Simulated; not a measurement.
# Ba3Yb4O9, a composed functional: a self-consistent calculation at fixed positions

Program: an electronic-structure code (development build), plane waves with its own PAW datasets. The cell is a slab in vacuum. It was generated, and needn't be a real material.

## Input

Lengths are in Å, energies in eV and positions fractional. Keys for the starting density, mixing and convergence are left out.

```yaml
crystal:
  lattice:
    - [12.965567, 0.0, 0.0]
    - [-1.666856, -6.118025, 0.0]
    - [0.0, 0.0, 16.03227]
  atoms:
    - { symbol: Ba, position: [0.162345, 0.815859, 0.123085] }
    - { symbol: Ba, position: [0.607168, 0.052243, 0.085905] }
    - { symbol: Ba, position: [0.378859, 0.409593, 0.101636] }
    - { symbol: Yb, position: [0.89012, 0.201894, 0.176169] }
    - { symbol: Yb, position: [0.644898, 0.550196, 0.216612] }
    - { symbol: Yb, position: [0.836913, 0.679999, 0.075469] }
    - { symbol: Yb, position: [0.077713, 0.285759, 0.030163] }
    - { symbol: O, position: [0.37252, 0.980826, 0.122433] }
    - { symbol: O, position: [0.23151, 0.587144, 0.011567] }
    - { symbol: O, position: [0.497614, 0.733858, 0.205823] }
    - { symbol: O, position: [0.765483, 0.879438, 0.161887] }
    - { symbol: O, position: [0.791962, 0.413362, 0.187366] }
    - { symbol: O, position: [0.643082, 0.520861, 0.060634] }
    - { symbol: O, position: [0.911276, 0.050714, 0.02955] }
    - { symbol: O, position: [0.980782, 0.487932, 0.086527] }
    - { symbol: O, position: [0.079029, 0.172528, 0.165246] }
kpoints:
  mp_grid: { grid: [2, 3, 1], shift: [0.0, 0.5, 0.0] }
magnetization:
  spin_polarized: false
scf:
  occupations: { method: fermi_dirac }
  lower_state_search: "off"
hamiltonian:
  pseudopotentials: { kind: paw }
  xc: { exchange: { pbe: 0.77, slater: 0.23 }, correlation: pbe }
basis:
  ecutwfc: 420
```

## Result

- Free energy: -77649.4265 eV per cell, -4853.0892 eV per atom (its zero depends on the PAW datasets)
- Energy extrapolated to zero smearing: -77648.8952 eV per cell
- Valence electrons: 180
- k-points at the start of the run: 4
- Spin: not polarised

Electrons near each atom are the smooth valence density's integral over a sphere (radii in Å: Ba 1.40, Yb 1.40, O 0.95). The spheres may overlap, only waves up to 11 Å⁻¹ are summed, and the values aren't ionic charges.

| Atom | Electrons |
|---|---|
| Ba 1 | 7.37 |
| Ba 2 | 7.30 |
| Ba 3 | 7.32 |
| Yb 4 | 22.09 |
| Yb 5 | 21.94 |
| Yb 6 | 21.94 |
| Yb 7 | 22.09 |
| O 8 | 5.40 |
| O 9 | 5.46 |
| O 10 | 5.40 |
| O 11 | 5.61 |
| O 12 | 5.62 |
| O 13 | 5.46 |
| O 14 | 5.50 |
| O 15 | 5.58 |
| O 16 | 5.49 |

Long-wave Fourier components of the smooth valence density, as its integral over the cell times exp(-iG·r), in electrons:

| h k l | d, Å | Re | Im |
|---|---|---|---|
| 0 0 1 | 16.032 | 119 | -109 |
| 1 0 0 | 12.510 | 32.4 | 40.6 |
| 1 0 1 | 9.863 | 72.4 | 6.96 |
| 1 0 -1 | 9.863 | -4.67 | 22.1 |
| 0 0 2 | 8.016 | 10.3 | -113 |
| 1 0 2 | 6.749 | 57.3 | -47.6 |
| 1 0 -2 | 6.749 | -0.07 | -5.43 |
| 2 0 0 | 6.255 | -1.23 | 0.16 |
| 1 -1 0 | 6.174 | 22.4 | 18.7 |
| 0 1 0 | 6.118 | -27.8 | -10.6 |
| 2 0 1 | 5.827 | 4.70 | 6.58 |
| 2 0 -1 | 5.827 | -1.72 | -0.71 |
| 1 -1 1 | 5.761 | 16.4 | 1.15 |
| 1 -1 -1 | 5.761 | 7.09 | 30.1 |

This state isn't known to be the ground state.
